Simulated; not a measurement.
# Pt4P8, PBE: a self-consistent calculation at fixed positions

Program: an electronic-structure code (development build), plane waves with its own PAW datasets. The cell is strained, with displaced atoms. It was generated, and needn't be a real material.

## Input

Lengths are in Å, energies in eV and positions fractional. Keys for the starting density, mixing and convergence are left out.

```yaml
crystal:
  lattice:
    - [5.701067, 0.047052, -0.008236]
    - [0.047052, 5.718141, 0.014831]
    - [-0.008236, 0.014831, 5.508067]
  atoms:
    - { symbol: Pt, position: [0.990503, 0.014009, 0.99766] }
    - { symbol: Pt, position: [0.506328, 0.99157, 0.504215] }
    - { symbol: Pt, position: [0.519112, 0.496419, 0.985391] }
    - { symbol: Pt, position: [0.989092, 0.496383, 0.494477] }
    - { symbol: P, position: [0.396524, 0.391755, 0.378972] }
    - { symbol: P, position: [0.103868, 0.598891, 0.900548] }
    - { symbol: P, position: [0.890098, 0.104228, 0.598068] }
    - { symbol: P, position: [0.622423, 0.896507, 0.09689] }
    - { symbol: P, position: [0.593156, 0.612803, 0.607664] }
    - { symbol: P, position: [0.887622, 0.401683, 0.122213] }
    - { symbol: P, position: [0.091606, 0.882852, 0.390472] }
    - { symbol: P, position: [0.406785, 0.112319, 0.888655] }
kpoints:
  mp_grid: { grid: [3, 3, 3], shift: [0.5, 0.0, 0.0] }
magnetization:
  spin_polarized: false
scf:
  occupations: { method: gaussian, width: 0.1308 }
  lower_state_search: "off"
hamiltonian:
  pseudopotentials: { kind: paw }
  xc: pbe
basis:
  ecutwfc: 420
```

## Result

- Free energy: -56144.3809 eV per cell, -4678.6984 eV per atom (its zero depends on the PAW datasets)
- Energy extrapolated to zero smearing: -56144.3809 eV per cell
- Valence electrons: 112
- k-points at the start of the run: 14
- Spin: not polarised

Electrons near each atom are the smooth valence density's integral over a sphere (radii in Å: Pt 1.40, P 1.39). The spheres may overlap, only waves up to 11 Å⁻¹ are summed, and the values aren't ionic charges.

| Atom | Electrons |
|---|---|
| Pt 1 | 17.45 |
| Pt 2 | 17.48 |
| Pt 3 | 17.58 |
| Pt 4 | 17.52 |
| P 5 | 4.99 |
| P 6 | 4.96 |
| P 7 | 5.24 |
| P 8 | 5.18 |
| P 9 | 5.33 |
| P 10 | 5.45 |
| P 11 | 5.11 |
| P 12 | 5.15 |

Long-wave Fourier components of the smooth valence density, as its integral over the cell times exp(-iG·r), in electrons:

| h k l | d, Å | Re | Im |
|---|---|---|---|
| 0 1 0 | 5.718 | -0.33 | -1.08 |
| 1 0 0 | 5.700 | 0.02 | 5.28 |
| 0 0 1 | 5.508 | 0.03 | 0.95 |
| 1 1 0 | 4.071 | -0.08 | -1.91 |
| 1 -1 0 | 4.004 | -0.09 | 0.88 |
| 0 1 1 | 3.977 | -0.27 | -1.67 |
| 1 0 -1 | 3.967 | -0.14 | 3.54 |
| 0 1 -1 | 3.956 | -0.09 | -2.18 |
| 1 0 1 | 3.955 | 0.00 | -1.47 |
| 1 1 1 | 3.276 | 38.5 | 1.18 |
| 1 1 -1 | 3.271 | 37.9 | -1.01 |
| 1 -1 -1 | 3.248 | 38.4 | -1.78 |
| 1 -1 1 | 3.230 | 37.8 | 0.49 |
| 0 2 0 | 2.859 | 44.0 | 0.23 |

This state isn't known to be the ground state.
